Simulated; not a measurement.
# Te2Au2KNa, PBE: a self-consistent calculation at fixed positions

Program: an electronic-structure code (development build), plane waves with its own PAW datasets. The cell is a crystal's, with a point defect. It was generated, and needn't be a real material.

## Input

Lengths are in Å, energies in eV and positions fractional. Keys for the starting density, mixing and convergence are left out.

```yaml
crystal:
  lattice:
    - [4.883697, 0.04201, 0.05551]
    - [-2.405467, 4.094834, 0.139125]
    - [0.103108, 0.357925, 9.065999]
  atoms:
    - { symbol: Te, position: [0.316822, 0.6628, 0.748259] }
    - { symbol: Te, position: [0.680662, 0.349003, 0.247871] }
    - { symbol: Au, position: [0.334113, 0.649012, 0.248487] }
    - { symbol: Au, position: [0.659624, 0.323238, 0.749301] }
    - { symbol: K, position: [0.99406, 0.01135, 0.999766] }
    - { symbol: Na, position: [0.987596, 0.996753, 0.5128] }
kpoints:
  mp_grid: { grid: [4, 5, 2], shift: [0.0, 0.0, 0.5] }
magnetization:
  spin_polarized: false
scf:
  occupations: { method: gaussian, width: 0.0171 }
  lower_state_search: "off"
hamiltonian:
  pseudopotentials: { kind: paw }
  xc: pbe
basis:
  ecutwfc: 420
```

## Result

- Free energy: -43286.1373 eV per cell, -7214.3562 eV per atom (its zero depends on the PAW datasets)
- Energy extrapolated to zero smearing: -43286.1373 eV per cell
- Valence electrons: 88
- k-points at the start of the run: 20
- Spin: not polarised

Electrons near each atom are the smooth valence density's integral over a sphere (radii in Å: Te 1.40, Au 1.40, K 1.40, Na 1.40). The spheres may overlap, only waves up to 11 Å⁻¹ are summed, and the values aren't ionic charges.

| Atom | Electrons |
|---|---|
| Te 1 | 14.11 |
| Te 2 | 14.11 |
| Au 3 | 17.80 |
| Au 4 | 17.80 |
| K 5 | 7.85 |
| Na 6 | 8.13 |

Long-wave Fourier components of the smooth valence density, as its integral over the cell times exp(-iG·r), in electrons:

| h k l | d, Å | Re | Im |
|---|---|---|---|
| 0 0 1 | 9.042 | -0.12 | 0.68 |
| 0 0 2 | 4.521 | -40.8 | -2.22 |
| 1 0 0 | 4.226 | -11.5 | 0.44 |
| 1 -1 0 | 4.167 | -12.3 | 1.47 |
| 0 1 0 | 4.106 | -14.5 | -1.14 |
| 1 0 1 | 3.920 | -4.50 | 0.03 |
| 0 1 1 | 3.856 | 3.81 | 2.74 |
| 1 -1 -1 | 3.817 | -6.82 | 2.14 |
| 1 -1 1 | 3.753 | 4.44 | -1.75 |
| 1 0 -1 | 3.744 | 2.22 | -0.54 |
| 0 1 -1 | 3.631 | -6.19 | -3.90 |
| 1 0 2 | 3.184 | 33.0 | 0.34 |
| 0 1 2 | 3.167 | 35.6 | -0.14 |
| 1 -1 -2 | 3.098 | 32.8 | 1.32 |

This state isn't known to be the ground state.
